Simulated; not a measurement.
# In2O8Mn4, PBE +U: a self-consistent calculation at fixed positions

Program: an electronic-structure code (development build), plane waves with its own PAW datasets. The cell is a known structure type with other elements put in, at an estimated volume. It was generated, and needn't be a real material.

## Input

Lengths are in Å, energies in eV and positions fractional. Keys for the starting density, mixing and convergence are left out.

```yaml
crystal:
  lattice:
    - [0.0, 4.34137666, 4.34137666]
    - [4.34137666, 0.0, 4.34137666]
    - [4.34137666, 4.34137666, 0.0]
  atoms:
    - { symbol: In, position: [0.0, 0.0, 0.0] }
    - { symbol: In, position: [0.25, 0.25, 0.25] }
    - { symbol: O, position: [0.382, 0.382, 0.382] }
    - { symbol: O, position: [0.396, 0.868, 0.868] }
    - { symbol: O, position: [0.382, 0.382, 0.854] }
    - { symbol: O, position: [0.868, 0.396, 0.868] }
    - { symbol: O, position: [0.854, 0.382, 0.382] }
    - { symbol: O, position: [0.868, 0.868, 0.868] }
    - { symbol: O, position: [0.382, 0.854, 0.382] }
    - { symbol: O, position: [0.868, 0.868, 0.396] }
    - { symbol: Mn, position: [0.625, 0.625, 0.625] }
    - { symbol: Mn, position: [0.125, 0.625, 0.625] }
    - { symbol: Mn, position: [0.625, 0.625, 0.125] }
    - { symbol: Mn, position: [0.625, 0.125, 0.625] }
kpoints:
  mp_grid: { grid: [4, 4, 4], shift: [0.0, 0.0, 0.0] }
magnetization:
  spin_polarized: true
scf:
  occupations: { method: fermi_dirac }
hamiltonian:
  pseudopotentials: { kind: paw }
  xc: pbe
  hubbard:
    projectors: all-electron-ortho-atomic
    sites: [{ species: Mn, l: d, u_eff: 5.19 }]
basis:
  ecutwfc: 420
```

## Result

- Free energy: -31324.3476 eV per cell, -2237.4534 eV per atom (its zero depends on the PAW datasets)
- Energy extrapolated to zero smearing: -31324.2489 eV per cell
- Valence electrons: 134
- k-points at the start of the run: 8
- Spin: collinear
- Total spin moment of the cell: about 18.0 μB

Electrons near each atom are the smooth valence density's integral over a sphere (radii in Å: In 1.40, O 0.95, Mn 1.40). The spheres may overlap, only waves up to 11 Å⁻¹ are summed, and the values aren't ionic charges. The spin moments are the program's own, from other spheres that don't overlap.

| Atom | Electrons | Spin moment, μB |
|---|---|---|
| In 1 | 12.09 | 0.01 |
| In 2 | 12.09 | 0.01 |
| O 3 | 5.74 | -0.06 |
| O 4 | 5.74 | -0.06 |
| O 5 | 5.74 | -0.06 |
| O 6 | 5.74 | -0.06 |
| O 7 | 5.74 | -0.06 |
| O 8 | 5.74 | -0.06 |
| O 9 | 5.74 | -0.06 |
| O 10 | 5.74 | -0.06 |
| Mn 11 | 14.42 | 4.02 |
| Mn 12 | 14.42 | 4.02 |
| Mn 13 | 14.42 | 4.02 |
| Mn 14 | 14.42 | 4.02 |

Long-wave Fourier components of the smooth valence density, as its integral over the cell times exp(-iG·r), in electrons:

| h k l | d, Å | Re | Im |
|---|---|---|---|
| 0 0 1 | 5.013 | -9.83 | 9.83 |
| 0 1 0 | 5.013 | -9.83 | 9.83 |
| 1 0 0 | 5.013 | -9.83 | 9.83 |
| 1 1 1 | 5.013 | -9.83 | -9.83 |
| 0 1 -1 | 3.070 | 15.5 | 0.00 |
| 1 0 -1 | 3.070 | 15.5 | 0.00 |
| 1 1 2 | 3.070 | 15.5 | 0.00 |
| 1 2 1 | 3.070 | 15.5 | 0.00 |
| 1 -1 0 | 3.070 | 15.5 | 0.00 |
| 2 1 1 | 3.070 | 15.5 | 0.00 |
| 0 1 2 | 2.618 | 19.5 | 19.5 |
| 0 2 1 | 2.618 | 19.5 | 19.5 |
| 1 0 2 | 2.618 | 19.5 | 19.5 |
| 1 1 -1 | 2.618 | 19.5 | -19.5 |

This state isn't known to be the ground state.
